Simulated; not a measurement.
# Tb3Ge4Cu4, a composed functional: a self-consistent calculation at fixed positions

Program: an electronic-structure code (development build), plane waves with its own PAW datasets. The cell is a slab in vacuum. It was generated, and needn't be a real material.

## Input

Lengths are in Å, energies in eV and positions fractional. Keys for the starting density, mixing and convergence are left out.

```yaml
crystal:
  lattice:
    - [7.836511, 0.0, 0.0]
    - [1.768035, -7.840834, 0.0]
    - [0.0, 0.0, 10.496456]
  atoms:
    - { symbol: Tb, position: [0.157135, 0.08409, 0.261143] }
    - { symbol: Tb, position: [0.245634, 0.659185, 0.105982] }
    - { symbol: Tb, position: [0.523218, 0.989041, 0.034202] }
    - { symbol: Ge, position: [0.466905, 0.324368, 0.157318] }
    - { symbol: Ge, position: [0.940181, 0.412169, 0.200013] }
    - { symbol: Cu, position: [0.879197, 0.645675, 0.025571] }
    - { symbol: Cu, position: [0.180521, 0.304535, 0.040916] }
    - { symbol: Cu, position: [0.632541, 0.571491, 0.133754] }
    - { symbol: Cu, position: [0.760523, 0.175531, 0.242508] }
    - { symbol: Ge, position: [0.499688, 0.817366, 0.262282] }
    - { symbol: Ge, position: [0.893066, 0.942597, 0.096642] }
kpoints:
  mp_grid: { grid: [3, 3, 1], shift: [0.5, 0.0, 0.0] }
magnetization:
  spin_polarized: false
scf:
  occupations: { method: fermi_dirac }
  lower_state_search: "off"
hamiltonian:
  pseudopotentials: { kind: paw }
  xc: { exchange: { slater: 0.75, rpbe: 0.25 }, correlation: pbesol }
basis:
  ecutwfc: 420
```

## Result

- Free energy: -72301.2981 eV per cell, -6572.8453 eV per atom (its zero depends on the PAW datasets)
- Energy extrapolated to zero smearing: -72299.9555 eV per cell
- Valence electrons: 189
- k-points at the start of the run: 5
- Spin: not polarised

Electrons near each atom are the smooth valence density's integral over a sphere (radii in Å: Tb 1.40, Ge 1.40, Cu 1.40). The spheres may overlap, only waves up to 11 Å⁻¹ are summed, and the values aren't ionic charges.

| Atom | Electrons |
|---|---|
| Tb 1 | 16.83 |
| Tb 2 | 16.82 |
| Tb 3 | 16.84 |
| Ge 4 | 12.84 |
| Ge 5 | 12.81 |
| Cu 6 | 18.34 |
| Cu 7 | 18.31 |
| Cu 8 | 18.48 |
| Cu 9 | 18.35 |
| Ge 10 | 12.79 |
| Ge 11 | 12.80 |

Long-wave Fourier components of the smooth valence density, as its integral over the cell times exp(-iG·r), in electrons:

| h k l | d, Å | Re | Im |
|---|---|---|---|
| 0 0 1 | 10.496 | 102 | -118 |
| 0 1 0 | 7.841 | -2.09 | -6.02 |
| 1 0 0 | 7.645 | -0.75 | 8.92 |
| 0 1 1 | 6.282 | -28.7 | 6.87 |
| 0 1 -1 | 6.282 | -2.50 | 11.1 |
| 1 1 0 | 6.197 | -18.6 | -13.4 |
| 1 0 1 | 6.179 | 10.6 | 7.13 |
| 1 0 -1 | 6.179 | -6.62 | -1.41 |
| 1 1 1 | 5.337 | -49.7 | 0.30 |
| 1 1 -1 | 5.337 | -9.51 | 24.5 |
| 0 0 2 | 5.248 | -7.78 | -80.6 |
| 1 -1 0 | 4.956 | 3.05 | 9.08 |
| 1 -1 1 | 4.481 | 18.3 | -1.03 |
| 1 -1 -1 | 4.481 | -1.92 | -2.30 |

This state isn't known to be the ground state.
